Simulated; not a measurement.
# Mn2Y2O6, PBE: a self-consistent calculation at fixed positions

Program: an electronic-structure code (development build), plane waves with its own PAW datasets. The cell is a known structure type with other elements put in, at an estimated volume. It was generated, and needn't be a real material.

## Input

Lengths are in Å, energies in eV and positions fractional. Keys for the starting density, mixing and convergence are left out.

```yaml
crystal:
  lattice:
    - [2.841895, 4.922304, 0.0]
    - [-2.841895, 4.922304, 0.0]
    - [-2.841895, 1.640764, 4.986742]
  atoms:
    - { symbol: Mn, position: [0.27616, 0.44768, 0.82848] }
    - { symbol: Mn, position: [0.77616, 0.44768, 0.32848] }
    - { symbol: "Y", position: [0.0, 0.0, 0.0] }
    - { symbol: "Y", position: [0.5, 0.0, 0.5] }
    - { symbol: O, position: [0.1235, 0.1558, 0.1902] }
    - { symbol: O, position: [0.7207, 0.9333, 0.1902] }
    - { symbol: O, position: [0.346, 0.5305, 0.1902] }
    - { symbol: O, position: [0.2207, 0.1558, 0.6902] }
    - { symbol: O, position: [0.846, 0.9333, 0.6902] }
    - { symbol: O, position: [0.6235, 0.5305, 0.6902] }
kpoints:
  mp_grid: { grid: [4, 5, 4], shift: [0.5, 0.5, 0.5] }
magnetization:
  spin_polarized: false
scf:
  occupations: { method: fermi_dirac }
  lower_state_search: "off"
hamiltonian:
  pseudopotentials: { kind: paw }
  xc: pbe
basis:
  ecutwfc: 420
```

## Result

- Free energy: -18899.3879 eV per cell, -1889.9388 eV per atom (its zero depends on the PAW datasets)
- Energy extrapolated to zero smearing: -18899.0811 eV per cell
- Valence electrons: 88
- k-points at the start of the run: 40
- Spin: not polarised

Electrons near each atom are the smooth valence density's integral over a sphere (radii in Å: Mn 1.40, Y 1.40, O 0.95). The spheres may overlap, only waves up to 11 Å⁻¹ are summed, and the values aren't ionic charges.

| Atom | Electrons |
|---|---|
| Mn 1 | 13.71 |
| Mn 2 | 13.71 |
| Y 3 | 9.51 |
| Y 4 | 9.51 |
| O 5 | 5.61 |
| O 6 | 5.61 |
| O 7 | 5.61 |
| O 8 | 5.61 |
| O 9 | 5.61 |
| O 10 | 5.61 |

Long-wave Fourier components of the smooth valence density, as its integral over the cell times exp(-iG·r), in electrons:

| h k l | d, Å | Re | Im |
|---|---|---|---|
| 0 1 0 | 4.112 | -3.19 | -10.2 |
| 1 0 -1 | 4.112 | -3.19 | -10.2 |
| 1 1 1 | 4.112 | -3.19 | 10.2 |
| 0 1 2 | 2.978 | 22.1 | -13.9 |
| 1 0 1 | 2.978 | 22.1 | -13.9 |
| 1 1 -1 | 2.978 | 22.1 | 13.9 |
| 1 2 1 | 2.842 | 18.1 | 0.00 |
| 1 -1 -1 | 2.842 | 18.1 | 0.00 |
| 2 1 0 | 2.842 | 18.1 | 0.00 |
| 0 0 2 | 2.493 | -18.6 | -0.72 |
| 1 2 0 | 2.469 | -16.3 | 6.44 |
| 2 1 1 | 2.469 | -16.3 | -6.44 |
| 2 1 -1 | 2.469 | 16.3 | -6.44 |
| 1 2 2 | 2.469 | 16.3 | 6.44 |

This state isn't known to be the ground state.
